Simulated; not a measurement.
# PbCu6O8, r2SCAN: a self-consistent calculation at fixed positions

Program: an electronic-structure code (development build), plane waves with its own PAW datasets. The cell matches entry 2102005 of the Crystallography Open Database, at 1.042 times its volume per atom.

## Input

Lengths are in Å, energies in eV and positions fractional. Keys for the starting density, mixing and convergence are left out.

```yaml
crystal:
  lattice:
    - [0.0, 4.370663, 4.370663]
    - [4.370663, 0.0, 4.370663]
    - [4.370663, 4.370663, 0.0]
  atoms:
    - { symbol: Pb, position: [0.0, 0.0, 0.0] }
    - { symbol: Cu, position: [0.5, 0.0, 0.0] }
    - { symbol: Cu, position: [0.5, 0.0, 0.5] }
    - { symbol: Cu, position: [0.0, 0.5, 0.5] }
    - { symbol: Cu, position: [0.0, 0.5, 0.0] }
    - { symbol: Cu, position: [0.5, 0.5, 0.0] }
    - { symbol: Cu, position: [0.0, 0.0, 0.5] }
    - { symbol: O, position: [0.25, 0.25, 0.25] }
    - { symbol: O, position: [0.75, 0.75, 0.75] }
    - { symbol: O, position: [0.748, 0.252, 0.252] }
    - { symbol: O, position: [0.252, 0.748, 0.252] }
    - { symbol: O, position: [0.252, 0.748, 0.748] }
    - { symbol: O, position: [0.748, 0.252, 0.748] }
    - { symbol: O, position: [0.252, 0.252, 0.748] }
    - { symbol: O, position: [0.748, 0.748, 0.252] }
kpoints:
  mp_grid: { grid: [4, 4, 4], shift: [0.0, 0.0, 0.0] }
magnetization:
  spin_polarized: false
scf:
  occupations: { method: gaussian, width: 0.2914 }
  lower_state_search: "off"
hamiltonian:
  pseudopotentials: { kind: paw }
  xc: r2scan
basis:
  ecutwfc: 500
```

## Result

- Free energy: -56243.7902 eV per cell, -3749.5860 eV per atom (its zero depends on the PAW datasets)
- Energy extrapolated to zero smearing: -56243.5917 eV per cell
- Valence electrons: 176
- k-points at the start of the run: 8
- Spin: not polarised

Electrons near each atom are the smooth valence density's integral over a sphere (radii in Å: Pb 1.40, Cu 1.40, O 0.95). The spheres may overlap, only waves up to 11 Å⁻¹ are summed, and the values aren't ionic charges.

| Atom | Electrons |
|---|---|
| Pb 1 | 12.21 |
| Cu 2 | 18.35 |
| Cu 3 | 18.35 |
| Cu 4 | 18.35 |
| Cu 5 | 18.35 |
| Cu 6 | 18.35 |
| Cu 7 | 18.35 |
| O 8 | 5.64 |
| O 9 | 5.64 |
| O 10 | 5.65 |
| O 11 | 5.65 |
| O 12 | 5.65 |
| O 13 | 5.65 |
| O 14 | 5.65 |
| O 15 | 5.65 |

Long-wave Fourier components of the smooth valence density, as its integral over the cell times exp(-iG·r), in electrons:

| h k l | d, Å | Re | Im |
|---|---|---|---|
| 0 0 1 | 5.047 | 10.2 | 0.00 |
| 0 1 0 | 5.047 | 10.2 | 0.00 |
| 1 0 0 | 5.047 | 10.2 | 0.00 |
| 1 1 1 | 5.047 | 10.2 | 0.00 |
| 0 1 1 | 4.371 | -22.8 | 0.00 |
| 1 0 1 | 4.371 | -22.8 | 0.00 |
| 1 1 0 | 4.371 | -22.8 | 0.00 |
| 0 1 -1 | 3.091 | -21.6 | 0.00 |
| 1 0 -1 | 3.091 | -21.6 | 0.00 |
| 1 1 2 | 3.091 | -21.6 | 0.00 |
| 1 2 1 | 3.091 | -21.6 | 0.00 |
| 1 -1 0 | 3.091 | -21.6 | 0.00 |
| 2 1 1 | 3.091 | -21.6 | 0.00 |
| 0 1 2 | 2.636 | 6.55 | 0.00 |

This state isn't known to be the ground state.
